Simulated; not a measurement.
# SnMg2, r2SCAN: a self-consistent calculation at fixed positions

Program: an electronic-structure code (development build), plane waves with its own PAW datasets. The cell matches entry 1523289 of the Crystallography Open Database, at 1.028 times its volume per atom.

## Input

Lengths are in Å, energies in eV and positions fractional. Keys for the starting density, mixing and convergence are left out.

```yaml
crystal:
  lattice:
    - [0.0, 3.400395, 3.400395]
    - [3.400395, 0.0, 3.400395]
    - [3.400395, 3.400395, 0.0]
  atoms:
    - { symbol: Sn, position: [0.0, 0.0, 0.0] }
    - { symbol: Mg, position: [0.25, 0.25, 0.25] }
    - { symbol: Mg, position: [0.75, 0.75, 0.75] }
kpoints:
  mp_grid: { grid: [5, 5, 5], shift: [0.0, 0.0, 0.0] }
magnetization:
  spin_polarized: false
scf:
  occupations: { method: fermi_dirac, width: 0.0145 }
  lower_state_search: "off"
hamiltonian:
  pseudopotentials: { kind: paw }
  xc: r2scan
basis:
  ecutwfc: 500
```

## Result

- Free energy: -9892.1755 eV per cell, -3297.3918 eV per atom (its zero depends on the PAW datasets)
- Energy extrapolated to zero smearing: -9892.1755 eV per cell
- Valence electrons: 34
- k-points at the start of the run: 10
- Spin: not polarised

Electrons near each atom are the smooth valence density's integral over a sphere (radii in Å: Sn 1.40, Mg 1.40). The spheres may overlap, only waves up to 11 Å⁻¹ are summed, and the values aren't ionic charges.

| Atom | Electrons |
|---|---|
| Sn 1 | 12.44 |
| Mg 2 | 8.81 |
| Mg 3 | 8.81 |

Long-wave Fourier components of the smooth valence density, as its integral over the cell times exp(-iG·r), in electrons:

| h k l | d, Å | Re | Im |
|---|---|---|---|
| 0 1 0 | 3.926 | 10.1 | 0.00 |
| 1 0 0 | 3.926 | 10.1 | 0.00 |
| 0 0 1 | 3.926 | 10.1 | 0.00 |
| 1 1 1 | 3.926 | 10.1 | 0.00 |
| 0 1 1 | 3.400 | -5.74 | 0.00 |
| 1 0 1 | 3.400 | -5.74 | 0.00 |
| 1 1 0 | 3.400 | -5.74 | 0.00 |
| 1 -1 0 | 2.404 | 19.2 | 0.00 |
| 0 1 -1 | 2.404 | 19.2 | 0.00 |
| 1 0 -1 | 2.404 | 19.2 | 0.00 |
| 1 2 1 | 2.404 | 19.2 | 0.00 |
| 2 1 1 | 2.404 | 19.2 | 0.00 |
| 1 1 2 | 2.404 | 19.2 | 0.00 |
| 0 2 1 | 2.050 | 5.25 | 0.00 |

This state isn't known to be the ground state.
